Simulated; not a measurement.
# K2SeCl6, B3LYP5: a self-consistent calculation at fixed positions

Program: an electronic-structure code (development build), plane waves with its own PAW datasets. The cell is a known structure type with other elements put in, at an estimated volume. It was generated, and needn't be a real material.

## Input

Lengths are in Å, energies in eV and positions fractional. Keys for the starting density, mixing and convergence are left out.

```yaml
crystal:
  lattice:
    - [0.0, 5.035344, 5.035344]
    - [5.035344, 0.0, 5.035344]
    - [5.035344, 5.035344, 0.0]
  atoms:
    - { symbol: K, position: [0.25, 0.25, 0.25] }
    - { symbol: K, position: [0.75, 0.75, 0.75] }
    - { symbol: Se, position: [0.0, 0.0, 0.0] }
    - { symbol: Cl, position: [0.755, 0.245, 0.245] }
    - { symbol: Cl, position: [0.245, 0.755, 0.245] }
    - { symbol: Cl, position: [0.245, 0.755, 0.755] }
    - { symbol: Cl, position: [0.755, 0.245, 0.755] }
    - { symbol: Cl, position: [0.245, 0.245, 0.755] }
    - { symbol: Cl, position: [0.755, 0.755, 0.245] }
kpoints:
  mp_grid: { grid: [2, 2, 2], shift: [0, 0, 0] }
magnetization:
  spin_polarized: false
scf:
  occupations: { method: fermi_dirac }
hamiltonian:
  pseudopotentials: { kind: paw }
  xc: b3lyp5
basis:
  ecutwfc: 420
```

## Result

The hybrid ran on the mesh above. Its free energy and density were then corrected to a 3×3×3 mesh, by adding the change that a BLYP run showed between the two meshes.

- Free energy: -15067.6824 eV per cell, -1674.1869 eV per atom (its zero depends on the PAW datasets)
- Valence electrons: 76
- k-points at the start of the run: 3
- Spin: not polarised

Electrons near each atom are the smooth valence density's integral over a sphere (radii in Å: K 1.40, Se 1.40, Cl 1.28). The spheres may overlap, only waves up to 11 Å⁻¹ are summed, and the values aren't ionic charges.

| Atom | Electrons |
|---|---|
| K 1 | 7.77 |
| K 2 | 7.77 |
| Se 3 | 14.63 |
| Cl 4 | 6.17 |
| Cl 5 | 6.17 |
| Cl 6 | 6.17 |
| Cl 7 | 6.17 |
| Cl 8 | 6.17 |
| Cl 9 | 6.17 |

Long-wave Fourier components of the smooth valence density, as its integral over the cell times exp(-iG·r), in electrons:

| h k l | d, Å | Re | Im |
|---|---|---|---|
| 0 0 1 | 5.814 | 15.0 | 0.00 |
| 0 1 0 | 5.814 | 15.0 | 0.00 |
| 1 0 0 | 5.814 | 15.0 | 0.00 |
| 1 1 1 | 5.814 | 15.0 | 0.00 |
| 0 1 1 | 5.035 | 10.5 | 0.00 |
| 1 0 1 | 5.035 | 10.5 | 0.00 |
| 1 1 0 | 5.035 | 10.5 | 0.00 |
| 0 1 -1 | 3.561 | 14.4 | 0.00 |
| 1 0 -1 | 3.561 | 14.4 | 0.00 |
| 1 1 2 | 3.561 | 14.4 | 0.00 |
| 1 -1 0 | 3.561 | 14.4 | 0.00 |
| 1 2 1 | 3.561 | 14.4 | 0.00 |
| 2 1 1 | 3.561 | 14.4 | 0.00 |
| 0 1 2 | 3.036 | 10.5 | 0.00 |

This state isn't known to be the ground state.
